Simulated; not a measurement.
# Eu2In4As4, a composed functional: a self-consistent calculation at fixed positions

Program: an electronic-structure code (development build), plane waves with its own PAW datasets. The cell is strained, with displaced atoms. It was generated, and needn't be a real material.

## Input

Lengths are in Å, energies in eV and positions fractional. Keys for the starting density, mixing and convergence are left out.

```yaml
crystal:
  lattice:
    - [4.24773, -0.020444, 0.000637]
    - [-2.14157, 3.534906, -0.119231]
    - [0.002708, -0.583906, 17.171425]
  atoms:
    - { symbol: Eu, position: [0.983718, 0.964065, 0.507186] }
    - { symbol: Eu, position: [0.005343, 0.012061, 0.001586] }
    - { symbol: In, position: [0.709122, 0.264788, 0.31763] }
    - { symbol: In, position: [0.329272, 0.727473, 0.822452] }
    - { symbol: In, position: [0.692786, 0.290257, 0.189138] }
    - { symbol: In, position: [0.344126, 0.638257, 0.662997] }
    - { symbol: As, position: [0.32815, 0.570673, 0.383425] }
    - { symbol: As, position: [0.787579, 0.399394, 0.899492] }
    - { symbol: As, position: [0.326343, 0.631896, 0.110256] }
    - { symbol: As, position: [0.494665, 0.264145, 0.612441] }
kpoints:
  mp_grid: { grid: [5, 5, 1], shift: [0.0, 0.5, 0.5] }
magnetization:
  spin_polarized: false
scf:
  occupations: { method: fermi_dirac }
  lower_state_search: standard
hamiltonian:
  pseudopotentials: { kind: paw }
  xc: { exchange: r2scan, correlation: pbe }
basis:
  ecutwfc: 500
```

## Result

- Free energy: -59447.9626 eV per cell, -5944.7963 eV per atom (its zero depends on the PAW datasets)
- Energy extrapolated to zero smearing: -59447.8283 eV per cell
- Valence electrons: 146
- k-points at the start of the run: 13
- Spin: not polarised

Electrons near each atom are the smooth valence density's integral over a sphere (radii in Å: Eu 1.40, In 1.40, As 1.40). The spheres may overlap, only waves up to 11 Å⁻¹ are summed, and the values aren't ionic charges.

| Atom | Electrons |
|---|---|
| Eu 1 | 14.82 |
| Eu 2 | 14.79 |
| In 3 | 11.81 |
| In 4 | 11.51 |
| In 5 | 11.73 |
| In 6 | 11.88 |
| As 7 | 14.25 |
| As 8 | 14.38 |
| As 9 | 14.25 |
| As 10 | 14.77 |

Long-wave Fourier components of the smooth valence density, as the integral over the cell of the density times exp(-iG·r), in electrons:

| h k l | d, Å | Re | Im |
|---|---|---|---|
| 0 0 1 | 17.142 | -0.43 | -1.51 |
| 0 0 2 | 8.571 | 12.3 | -2.53 |
| 0 0 3 | 5.714 | 4.88 | 9.24 |
| 0 0 4 | 4.285 | -28.9 | -2.74 |
| 1 -1 0 | 3.652 | -13.2 | 8.12 |
| 1 0 0 | 3.621 | -11.4 | -6.98 |
| 1 -1 1 | 3.598 | -5.60 | 5.67 |
| 1 0 -1 | 3.568 | 2.46 | 8.84 |
| 1 -1 -1 | 3.547 | -19.2 | -2.41 |
| 0 1 0 | 3.518 | -15.9 | -4.94 |
| 1 0 1 | 3.518 | 19.8 | 5.89 |
| 0 1 -1 | 3.494 | 6.34 | 0.55 |
| 0 0 5 | 3.428 | 2.32 | 0.60 |
| 1 -1 2 | 3.403 | 30.8 | -13.8 |

This state isn't known to be the ground state. Spin polarisation was switched off, and a magnetic state may lie much lower.
